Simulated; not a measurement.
# Lu6Bi2O6, r2SCAN: a self-consistent calculation at fixed positions

Program: an electronic-structure code (development build), plane waves with its own PAW datasets. The cell is a known structure type with other elements put in, at an estimated volume. It was generated, and needn't be a real material.

## Input

Lengths are in Å, energies in eV and positions fractional. Keys for the starting density, mixing and convergence are left out.

```yaml
crystal:
  lattice:
    - [0.0, 3.807868, 0.0]
    - [6.48328, -1.903934, 0.0]
    - [-0.982147, 1.903934, -10.253974]
  atoms:
    - { symbol: Lu, position: [0.11994, 0.79659, 0.55671] }
    - { symbol: Lu, position: [0.88006, 0.20341, 0.44329] }
    - { symbol: Lu, position: [0.34264, 0.89186, 0.20658] }
    - { symbol: Lu, position: [0.65736, 0.10814, 0.79342] }
    - { symbol: Lu, position: [0.8723, 0.64608, 0.90148] }
    - { symbol: Lu, position: [0.1277, 0.35392, 0.09852] }
    - { symbol: Bi, position: [0.38204, 0.44508, 0.681] }
    - { symbol: Bi, position: [0.61796, 0.55492, 0.319] }
    - { symbol: O, position: [0.3132, 0.0343, 0.4079] }
    - { symbol: O, position: [0.6868, 0.9657, 0.5921] }
    - { symbol: O, position: [0.3341, 0.6851, 0.0169] }
    - { symbol: O, position: [0.6659, 0.3149, 0.9831] }
    - { symbol: O, position: [0.9355, 0.064, 0.193] }
    - { symbol: O, position: [0.0645, 0.936, 0.807] }
kpoints:
  mp_grid: { grid: [5, 3, 2], shift: [0.5, 0.0, 0.0] }
magnetization:
  spin_polarized: false
scf:
  occupations: { method: methfessel_paxton, width: 0.0115 }
  lower_state_search: "off"
hamiltonian:
  pseudopotentials: { kind: paw }
  xc: r2scan
basis:
  ecutwfc: 500
```

## Result

- Free energy: -116721.9025 eV per cell, -8337.2788 eV per atom (its zero depends on the PAW datasets)
- Energy extrapolated to zero smearing: -116721.9025 eV per cell
- Valence electrons: 216
- k-points at the start of the run: 16
- Spin: not polarised

Electrons near each atom are the smooth valence density's integral over a sphere (radii in Å: Lu 1.40, Bi 1.40, O 0.95). The spheres may overlap, only waves up to 11 Å⁻¹ are summed, and the values aren't ionic charges.

| Atom | Electrons |
|---|---|
| Lu 1 | 22.87 |
| Lu 2 | 22.87 |
| Lu 3 | 22.99 |
| Lu 4 | 22.99 |
| Lu 5 | 22.94 |
| Lu 6 | 22.94 |
| Bi 7 | 13.15 |
| Bi 8 | 13.15 |
| O 9 | 5.80 |
| O 10 | 5.80 |
| O 11 | 5.74 |
| O 12 | 5.74 |
| O 13 | 5.74 |
| O 14 | 5.74 |

Long-wave Fourier components of the smooth valence density, as its integral over the cell times exp(-iG·r), in electrons:

| h k l | d, Å | Re | Im |
|---|---|---|---|
| 0 0 1 | 10.254 | 1.05 | 0.00 |
| 0 1 0 | 6.454 | 13.3 | 0.00 |
| 0 1 -1 | 5.713 | -19.7 | 0.00 |
| 0 1 1 | 5.241 | -29.3 | 0.00 |
| 0 0 2 | 5.127 | 1.03 | 0.00 |
| 0 1 -2 | 4.215 | -24.1 | 0.00 |
| 0 1 2 | 3.840 | -15.8 | 0.00 |
| 1 0 0 | 3.612 | 19.1 | 0.00 |
| 1 -1 1 | 3.612 | 19.1 | 0.00 |
| 1 0 1 | 3.579 | -30.2 | 0.00 |
| 1 -1 0 | 3.579 | -30.2 | 0.00 |
| 0 0 3 | 3.418 | -35.2 | 0.00 |
| 1 0 -1 | 3.258 | 24.2 | 0.00 |
| 1 -1 2 | 3.258 | 24.2 | 0.00 |

This state isn't known to be the ground state.
